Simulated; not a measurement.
# EuF3Rb, PBE +U with spin-orbit coupling: a self-consistent calculation at fixed positions

Program: an electronic-structure code (development build), plane waves with its own PAW datasets. The cell is a known structure type with other elements put in, at an estimated volume. It was generated, and needn't be a real material.

## Input

Lengths are in Å, energies in eV and positions fractional. Keys for the starting density, mixing and convergence are left out.

```yaml
crystal:
  lattice:
    - [4.99849203, 0.0, 0.0]
    - [0.0, 4.99849203, 0.0]
    - [0.0, 0.0, 4.99849203]
  atoms:
    - { symbol: Eu, position: [0.0, 0.0, 0.0] }
    - { symbol: F, position: [0.5, 0.0, 0.0] }
    - { symbol: F, position: [0.0, 0.5, 0.0] }
    - { symbol: F, position: [0.0, 0.0, 0.5] }
    - { symbol: Rb, position: [0.5, 0.5, 0.5] }
kpoints:
  mp_grid: { grid: [4, 4, 4], shift: [0.0, 0.0, 0.0] }
magnetization:
  noncollinear: true
  spin_orbit: true
scf:
  occupations: { method: fermi_dirac, width: 0.0537 }
hamiltonian:
  pseudopotentials: { kind: paw_fr }
  xc: pbe
  hubbard:
    projectors: all-electron-ortho-atomic
    sites: [{ species: Eu, l: f, u_eff: 6.68 }]
basis:
  ecutwfc: 420
```

## Result

- Free energy: -14468.8565 eV per cell, -2893.7713 eV per atom (its zero depends on the PAW datasets)
- Energy extrapolated to zero smearing: -14468.8177 eV per cell
- Valence electrons: 47
- k-points at the start of the run: 36 (the crystal's symmetry wasn't imposed)
- Spin: spinor wavefunctions, with every site's spin moment under 0.01 μB

Electrons near each atom are the smooth valence density's integral over a sphere (radii in Å: Eu 1.40, F 0.96, Rb 1.40). The spheres may overlap, only waves up to 11 Å⁻¹ are summed, and the values aren't ionic charges.

| Atom | Electrons |
|---|---|
| Eu 1 | 14.57 |
| F 2 | 6.67 |
| F 3 | 6.67 |
| F 4 | 6.67 |
| Rb 5 | 7.43 |

Eigenvalues of the Hubbard occupation matrices (spin and orbital together):

- Eu 1 4f: 0.00 0.00 0.00 0.00 0.00 0.00 0.29 0.29 1.00 1.00 1.00 1.00 1.00 1.00

Long-wave Fourier components of the smooth valence density, as its integral over the cell times exp(-iG·r), in electrons:

| h k l | d, Å | Re | Im |
|---|---|---|---|
| 0 0 1 | 4.998 | 13.3 | 0.00 |
| 0 1 0 | 4.998 | 13.3 | 0.00 |
| 1 0 0 | 4.998 | 13.3 | 0.00 |
| 0 1 1 | 3.534 | 9.93 | 0.00 |
| 0 1 -1 | 3.534 | 9.93 | 0.00 |
| 1 0 1 | 3.534 | 9.93 | 0.00 |
| 1 0 -1 | 3.534 | 9.93 | 0.00 |
| 1 1 0 | 3.534 | 9.93 | 0.00 |
| 1 -1 0 | 3.534 | 9.93 | 0.00 |
| 1 1 1 | 2.886 | -10.8 | 0.00 |
| 1 1 -1 | 2.886 | -10.8 | 0.00 |
| 1 -1 1 | 2.886 | -10.8 | 0.00 |
| 1 -1 -1 | 2.886 | -10.8 | 0.00 |
| 0 0 2 | 2.499 | 26.1 | 0.00 |

A later search on this cell and these settings reached a state 1513 meV per atom lower, so the state above isn't the ground state.
